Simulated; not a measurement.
# ScGe6C6, PBE: a self-consistent calculation at fixed positions

Program: an electronic-structure code (development build), plane waves with its own PAW datasets. The cell is a known structure type with other elements put in, at an estimated volume. It was generated, and needn't be a real material.

## Input

Lengths are in Å, energies in eV and positions fractional. Keys for the starting density, mixing and convergence are left out.

```yaml
crystal:
  lattice:
    - [4.772773, 0.0, 0.0]
    - [-2.386386, 4.133345, 0.0]
    - [0.0, 0.0, 7.612596]
  atoms:
    - { symbol: Sc, position: [0.0, 0.0, 0.0] }
    - { symbol: Ge, position: [0.3333, 0.6667, 0.5] }
    - { symbol: Ge, position: [0.6666, 0.3333, 0.5] }
    - { symbol: Ge, position: [0.3333, 0.6667, 0.0] }
    - { symbol: Ge, position: [0.6666, 0.3333, 0.0] }
    - { symbol: Ge, position: [0.0, 0.0, 0.341] }
    - { symbol: Ge, position: [0.0, 0.0, 0.659] }
    - { symbol: C, position: [0.5, 0.0, 0.248] }
    - { symbol: C, position: [0.5, 0.5, 0.248] }
    - { symbol: C, position: [0.0, 0.5, 0.248] }
    - { symbol: C, position: [0.0, 0.5, 0.752] }
    - { symbol: C, position: [0.5, 0.5, 0.752] }
    - { symbol: C, position: [0.5, 0.0, 0.752] }
kpoints:
  mp_grid: { grid: [4, 4, 3], shift: [0.0, 0.0, 0.0] }
magnetization:
  spin_polarized: false
scf:
  occupations: { method: fermi_dirac }
  lower_state_search: "off"
hamiltonian:
  pseudopotentials: { kind: paw }
  xc: pbe
basis:
  ecutwfc: 420
```

## Result

- Free energy: -29385.4778 eV per cell, -2260.4214 eV per atom (its zero depends on the PAW datasets)
- Energy extrapolated to zero smearing: -29385.4080 eV per cell
- Valence electrons: 119
- k-points at the start of the run: 14
- Spin: not polarised

Electrons near each atom are the smooth valence density's integral over a sphere (radii in Å: Sc 1.40, Ge 1.40, C 1.06). The spheres may overlap, only waves up to 11 Å⁻¹ are summed, and the values aren't ionic charges.

| Atom | Electrons |
|---|---|
| Sc 1 | 9.92 |
| Ge 2 | 13.07 |
| Ge 3 | 13.07 |
| Ge 4 | 13.28 |
| Ge 5 | 13.28 |
| Ge 6 | 13.09 |
| Ge 7 | 13.09 |
| C 8 | 3.45 |
| C 9 | 3.46 |
| C 10 | 3.46 |
| C 11 | 3.46 |
| C 12 | 3.46 |
| C 13 | 3.45 |

Long-wave Fourier components of the smooth valence density, as its integral over the cell times exp(-iG·r), in electrons:

| h k l | d, Å | Re | Im |
|---|---|---|---|
| 0 0 1 | 7.613 | -3.89 | 0.00 |
| 0 1 0 | 4.133 | 2.02 | 0.00 |
| 1 0 0 | 4.133 | 2.01 | -0.01 |
| 1 -1 0 | 4.133 | 2.01 | -0.01 |
| 0 0 2 | 3.806 | 25.1 | 0.00 |
| 0 1 1 | 3.632 | -4.23 | 0.00 |
| 0 1 -1 | 3.632 | -4.23 | 0.00 |
| 1 0 1 | 3.632 | -4.23 | 0.00 |
| 1 0 -1 | 3.632 | -4.23 | 0.00 |
| 1 -1 1 | 3.632 | -4.23 | 0.00 |
| 1 -1 -1 | 3.632 | -4.23 | 0.00 |
| 0 1 2 | 2.800 | -16.0 | 0.00 |
| 0 1 -2 | 2.800 | -16.0 | 0.00 |
| 1 0 2 | 2.800 | -16.1 | -0.01 |

This state isn't known to be the ground state.
